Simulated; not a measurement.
# Br6Ir2, PBE: a self-consistent calculation at fixed positions

Program: an electronic-structure code (development build), plane waves with its own PAW datasets. The cell is strained, with displaced atoms. It was generated, and needn't be a real material.

## Input

Lengths are in Å, energies in eV and positions fractional. Keys for the starting density, mixing and convergence are left out.

```yaml
crystal:
  lattice:
    - [6.223117, 0.096906, 0.049202]
    - [3.027112, -5.170931, 0.071383]
    - [1.960984, 0.08244, -5.761732]
  atoms:
    - { symbol: Br, position: [0.453855, 0.660131, 0.209055] }
    - { symbol: Br, position: [0.928617, 0.641141, 0.775134] }
    - { symbol: Br, position: [0.545974, 0.376383, 0.753246] }
    - { symbol: Br, position: [0.060929, 0.352746, 0.2473] }
    - { symbol: Ir, position: [0.153945, 0.617883, 0.003647] }
    - { symbol: Ir, position: [0.830822, 0.32039, 0.991853] }
    - { symbol: Br, position: [0.228873, 0.991253, 0.797921] }
    - { symbol: Br, position: [0.778657, 0.012134, 0.226133] }
kpoints:
  mp_grid: { grid: [4, 4, 3], shift: [0.5, 0.5, 0.5] }
magnetization:
  spin_polarized: false
scf:
  occupations: { method: fermi_dirac }
  lower_state_search: "off"
hamiltonian:
  pseudopotentials: { kind: paw }
  xc: pbe
basis:
  ecutwfc: 420
```

## Result

- Free energy: -40568.3364 eV per cell, -5071.0421 eV per atom (its zero depends on the PAW datasets)
- Energy extrapolated to zero smearing: -40568.3336 eV per cell
- Valence electrons: 76
- k-points at the start of the run: 24
- Spin: not polarised

Electrons near each atom are the smooth valence density's integral over a sphere (radii in Å: Br 1.40, Ir 1.40). The spheres may overlap, only waves up to 11 Å⁻¹ are summed, and the values aren't ionic charges.

| Atom | Electrons |
|---|---|
| Br 1 | 6.25 |
| Br 2 | 6.51 |
| Br 3 | 6.35 |
| Br 4 | 6.47 |
| Ir 5 | 16.59 |
| Ir 6 | 16.49 |
| Br 7 | 6.30 |
| Br 8 | 6.38 |

Long-wave Fourier components of the smooth valence density, as the integral over the cell of the density times exp(-iG·r), in electrons:

| h k l | d, Å | Re | Im |
|---|---|---|---|
| 0 0 1 | 5.776 | 33.9 | 0.32 |
| 0 1 0 | 5.217 | -18.7 | -2.67 |
| 1 0 0 | 5.194 | 15.8 | 0.93 |
| 1 1 0 | 5.087 | 11.5 | 0.92 |
| 1 0 1 | 4.564 | 15.5 | -0.39 |
| 1 1 1 | 4.437 | 10.1 | 1.68 |
| 0 1 -1 | 3.907 | -13.4 | -0.46 |
| 0 1 1 | 3.837 | -13.1 | -2.54 |
| 1 0 -1 | 3.409 | 10.3 | 0.28 |
| 1 1 -1 | 3.401 | 8.13 | 0.69 |
| 2 1 1 | 3.046 | 20.1 | 5.82 |
| 1 -1 0 | 3.029 | -18.5 | 3.14 |
| 1 2 0 | 2.965 | -15.1 | -7.86 |
| 2 1 0 | 2.953 | 2.70 | 5.96 |

This state isn't known to be the ground state.
